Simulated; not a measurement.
# CsN4P3, PBE with spin-orbit coupling: a self-consistent calculation at fixed positions

Program: an electronic-structure code (development build), plane waves with its own PAW datasets. The cell is a known structure type with other elements put in, at an estimated volume. It was generated, and needn't be a real material.

## Input

Lengths are in Å, energies in eV and positions fractional. Keys for the starting density, mixing and convergence are left out.

```yaml
crystal:
  lattice:
    - [3.77825, 0.0, 0.0]
    - [0.0, 3.77825, 0.0]
    - [0.0, 0.0, 9.371861]
  atoms:
    - { symbol: Cs, position: [0.0, 0.0, 0.5] }
    - { symbol: "N", position: [0.0, 0.5, 0.15773] }
    - { symbol: "N", position: [0.5, 0.0, 0.15773] }
    - { symbol: "N", position: [0.0, 0.5, 0.84227] }
    - { symbol: "N", position: [0.5, 0.0, 0.84227] }
    - { symbol: P, position: [0.5, 0.5, 0.28642] }
    - { symbol: P, position: [0.5, 0.5, 0.71358] }
    - { symbol: P, position: [0.0, 0.0, 0.0] }
kpoints:
  mp_grid: { grid: [5, 5, 2], shift: [0.5, 0.5, 0.0] }
magnetization:
  noncollinear: true
  spin_orbit: true
scf:
  occupations: { method: gaussian, width: 0.0137 }
hamiltonian:
  pseudopotentials: { kind: paw_fr }
  xc: pbe
basis:
  ecutwfc: 420
```

## Result

- Free energy: -9466.0809 eV per cell, -1183.2601 eV per atom (its zero depends on the PAW datasets)
- Energy extrapolated to zero smearing: -9466.0803 eV per cell
- Valence electrons: 44
- k-points at the start of the run: 12
- Spin: spinor wavefunctions, with every site's spin moment under 0.01 μB

Electrons near each atom are the smooth valence density's integral over a sphere (radii in Å: Cs 1.40, N 1.02, P 1.39). The spheres may overlap, only waves up to 11 Å⁻¹ are summed, and the values aren't ionic charges.

| Atom | Electrons |
|---|---|
| Cs 1 | 6.73 |
| N 2 | 4.40 |
| N 3 | 4.40 |
| N 4 | 4.40 |
| N 5 | 4.40 |
| P 6 | 4.19 |
| P 7 | 4.19 |
| P 8 | 3.89 |

Long-wave Fourier components of the smooth valence density, as its integral over the cell times exp(-iG·r), in electrons:

| h k l | d, Å | Re | Im |
|---|---|---|---|
| 0 0 1 | 9.372 | 5.15 | 0.00 |
| 0 0 2 | 4.686 | -3.92 | 0.00 |
| 0 1 0 | 3.778 | 1.76 | 0.00 |
| 1 0 0 | 3.778 | 1.76 | 0.00 |
| 0 1 1 | 3.504 | -0.59 | 0.00 |
| 0 1 -1 | 3.504 | -0.59 | 0.00 |
| 1 0 1 | 3.504 | -0.59 | 0.00 |
| 1 0 -1 | 3.504 | -0.59 | 0.00 |
| 0 0 3 | 3.124 | -12.5 | 0.00 |
| 0 1 2 | 2.941 | 7.05 | 0.00 |
| 0 1 -2 | 2.941 | 7.05 | 0.00 |
| 1 0 2 | 2.941 | 7.05 | 0.00 |
| 1 0 -2 | 2.941 | 7.05 | 0.00 |
| 1 1 0 | 2.672 | -5.91 | 0.00 |

This state isn't known to be the ground state.
